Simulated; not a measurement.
# N2Lu2Bi, HSE06: a self-consistent calculation at fixed positions

Program: an electronic-structure code (development build), plane waves with its own PAW datasets. The cell is a known structure type with other elements put in, at an estimated volume. It was generated, and needn't be a real material.

## Input

Lengths are in Å, energies in eV and positions fractional. Keys for the starting density, mixing and convergence are left out.

```yaml
crystal:
  lattice:
    - [0.0, 3.944263, 0.0]
    - [3.944263, 0.0, 0.0]
    - [1.972131, 1.972131, -6.298051]
  atoms:
    - { symbol: "N", position: [0.25, 0.75, 0.5] }
    - { symbol: "N", position: [0.75, 0.25, 0.5] }
    - { symbol: Lu, position: [0.344, 0.344, 0.312] }
    - { symbol: Lu, position: [0.656, 0.656, 0.688] }
    - { symbol: Bi, position: [0.0, 0.0, 0.0] }
kpoints:
  mp_grid: { grid: [3, 3, 2], shift: [0, 0, 0] }
magnetization:
  spin_polarized: false
scf:
  occupations: { method: fermi_dirac }
hamiltonian:
  pseudopotentials: { kind: paw }
  xc: hse06
basis:
  ecutwfc: 420
```

## Result

The hybrid ran on the mesh above. Its free energy and density were then corrected to a 5×5×3 mesh, by adding the change that a PBE run showed between the two meshes.

- Free energy: -42635.0182 eV per cell, -8527.0036 eV per atom (its zero depends on the PAW datasets)
- Valence electrons: 75
- k-points at the start of the run: 8
- Spin: not polarised

Electrons near each atom are the smooth valence density's integral over a sphere (radii in Å: N 1.02, Lu 1.40, Bi 1.40). The spheres may overlap, only waves up to 11 Å⁻¹ are summed, and the values aren't ionic charges.

| Atom | Electrons |
|---|---|
| N 1 | 4.75 |
| N 2 | 4.75 |
| Lu 3 | 22.98 |
| Lu 4 | 22.98 |
| Bi 5 | 12.83 |

Long-wave Fourier components of the smooth valence density, as its integral over the cell times exp(-iG·r), in electrons:

| h k l | d, Å | Re | Im |
|---|---|---|---|
| 0 0 1 | 6.298 | -13.9 | 0.00 |
| 0 1 0 | 3.764 | -11.7 | 0.00 |
| 0 1 1 | 3.764 | -11.7 | 0.00 |
| 1 0 0 | 3.764 | -11.7 | 0.00 |
| 1 0 1 | 3.764 | -11.7 | 0.00 |
| 0 0 2 | 3.149 | -9.66 | 0.00 |
| 0 1 2 | 2.875 | 40.4 | 0.00 |
| 0 1 -1 | 2.875 | 40.4 | 0.00 |
| 1 0 2 | 2.875 | 40.4 | 0.00 |
| 1 0 -1 | 2.875 | 40.4 | 0.00 |
| 1 1 1 | 2.789 | 33.6 | 0.00 |
| 1 -1 0 | 2.789 | 33.6 | 0.00 |
| 1 -1 1 | 2.550 | 0.56 | 0.00 |
| 1 -1 -1 | 2.550 | 0.56 | 0.00 |

This state isn't known to be the ground state.
